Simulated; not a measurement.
# H2O2IC2, PBE: a self-consistent calculation at fixed positions

Program: an electronic-structure code (development build), plane waves with its own PAW datasets. The cell is a known structure type with other elements put in, then strained and with its atoms displaced. It was generated, and needn't be a real material.

## Input

Lengths are in Å, energies in eV and positions fractional. Keys for the starting density, mixing and convergence are left out.

```yaml
crystal:
  lattice:
    - [3.009496, -0.00175, 0.010373]
    - [-1.506258, 2.631472, -0.020765]
    - [0.109079, -0.189165, 31.607586]
  atoms:
    - { symbol: H, position: [0.704128, 0.341107, 0.386351] }
    - { symbol: O, position: [0.643433, 0.350123, 0.41548] }
    - { symbol: I, position: [0.001674, 0.010984, 0.458084] }
    - { symbol: O, position: [0.359268, 0.667745, 0.503597] }
    - { symbol: H, position: [0.362858, 0.667038, 0.530697] }
    - { symbol: C, position: [0.992219, 0.978859, 0.612225] }
    - { symbol: C, position: [0.677398, 0.355696, 0.615517] }
kpoints:
  mp_grid: { grid: [7, 7, 1], shift: [0.0, 0.0, 0.0] }
magnetization:
  spin_polarized: false
scf:
  occupations: { method: methfessel_paxton, width: 0.0247 }
  lower_state_search: "off"
hamiltonian:
  pseudopotentials: { kind: paw }
  xc: pbe
basis:
  ecutwfc: 420
```

## Result

- Free energy: -9168.8196 eV per cell, -1309.8314 eV per atom (its zero depends on the PAW datasets)
- Energy extrapolated to zero smearing: -9168.8194 eV per cell
- Valence electrons: 39
- k-points at the start of the run: 25
- Spin: not polarised

Electrons near each atom are the smooth valence density's integral over a sphere (radii in Å: H 0.66, O 0.95, I 1.40, C 1.06). The spheres may overlap, only waves up to 11 Å⁻¹ are summed, and the values aren't ionic charges.

| Atom | Electrons |
|---|---|
| H 1 | 1.13 |
| O 2 | 5.95 |
| I 3 | 15.32 |
| O 4 | 6.00 |
| H 5 | 1.39 |
| C 6 | 3.55 |
| C 7 | 3.54 |

Long-wave Fourier components of the smooth valence density, as the integral over the cell of the density times exp(-iG·r), in electrons:

| h k l | d, Å | Re | Im |
|---|---|---|---|
| 0 0 1 | 31.605 | -35.2 | -2.50 |
| 0 0 2 | 15.803 | 25.3 | 6.09 |
| 0 0 3 | 10.535 | -13.2 | -10.8 |
| 0 0 4 | 7.901 | 3.15 | 15.5 |
| 0 0 5 | 6.321 | 2.24 | -18.2 |
| 0 0 6 | 5.268 | -2.85 | 17.4 |
| 0 0 7 | 4.515 | 0.63 | -13.2 |
| 0 0 8 | 3.951 | 1.78 | 6.92 |
| 0 0 9 | 3.512 | -2.49 | -0.81 |
| 0 0 10 | 3.160 | 1.09 | -3.25 |
| 0 0 11 | 2.873 | 1.55 | 4.50 |
| 0 0 12 | 2.634 | -4.00 | -3.55 |
| 0 1 0 | 2.631 | 4.60 | -1.55 |
| 0 1 -1 | 2.624 | -3.12 | 1.23 |

This state isn't known to be the ground state.
